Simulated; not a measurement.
# Sr2Co2S4, r2SCAN: a self-consistent calculation at fixed positions

Program: an electronic-structure code (development build), plane waves with its own PAW datasets. The cell is a known structure type with other elements put in, at an estimated volume. It was generated, and needn't be a real material.

## Input

Lengths are in Å, energies in eV and positions fractional. Keys for the starting density, mixing and convergence are left out.

```yaml
crystal:
  lattice:
    - [3.165113, 3.190321, 0.0]
    - [3.165113, -3.190321, 0.0]
    - [0.0, 0.0, -8.786428]
  atoms:
    - { symbol: Sr, position: [0.25, 0.75, 0.8019] }
    - { symbol: Sr, position: [0.75, 0.25, 0.1981] }
    - { symbol: Co, position: [0.25, 0.75, 0.4068] }
    - { symbol: Co, position: [0.75, 0.25, 0.5932] }
    - { symbol: S, position: [0.25, 0.75, 0.1504] }
    - { symbol: S, position: [0.75, 0.25, 0.8496] }
    - { symbol: S, position: [0.75, 0.75, 0.5] }
    - { symbol: S, position: [0.25, 0.25, 0.5] }
kpoints:
  mp_grid: { grid: [4, 4, 2], shift: [0.0, 0.0, 0.0] }
magnetization:
  spin_polarized: false
scf:
  occupations: { method: fermi_dirac }
  lower_state_search: "off"
hamiltonian:
  pseudopotentials: { kind: paw }
  xc: r2scan
basis:
  ecutwfc: 500
```

## Result

- Free energy: -21006.0561 eV per cell, -2625.7570 eV per atom (its zero depends on the PAW datasets)
- Energy extrapolated to zero smearing: -21005.9485 eV per cell
- Valence electrons: 78
- k-points at the start of the run: 14
- Spin: not polarised

Electrons near each atom are the smooth valence density's integral over a sphere (radii in Å: Sr 1.40, Co 1.39, S 1.32). The spheres may overlap, only waves up to 11 Å⁻¹ are summed, and the values aren't ionic charges.

| Atom | Electrons |
|---|---|
| Sr 1 | 7.94 |
| Sr 2 | 7.94 |
| Co 3 | 16.71 |
| Co 4 | 16.71 |
| S 5 | 5.35 |
| S 6 | 5.35 |
| S 7 | 5.39 |
| S 8 | 5.39 |

Long-wave Fourier components of the smooth valence density, as its integral over the cell times exp(-iG·r), in electrons:

| h k l | d, Å | Re | Im |
|---|---|---|---|
| 0 0 1 | 8.786 | -25.9 | 0.00 |
| 0 0 2 | 4.393 | 6.57 | 0.00 |
| 0 1 1 | 4.001 | 10.5 | 0.00 |
| 0 1 -1 | 4.001 | -10.5 | 0.00 |
| 1 0 1 | 4.001 | -10.5 | 0.00 |
| 1 0 -1 | 4.001 | 10.5 | 0.00 |
| 1 -1 0 | 3.190 | -35.9 | 0.00 |
| 1 1 0 | 3.165 | 35.7 | 0.00 |
| 0 1 2 | 3.142 | -24.1 | 0.00 |
| 0 1 -2 | 3.142 | 24.1 | 0.00 |
| 1 0 2 | 3.142 | 24.1 | 0.00 |
| 1 0 -2 | 3.142 | -24.1 | 0.00 |
| 1 -1 1 | 2.999 | 9.72 | 0.00 |
| 1 -1 -1 | 2.999 | 9.72 | 0.00 |

This state isn't known to be the ground state.
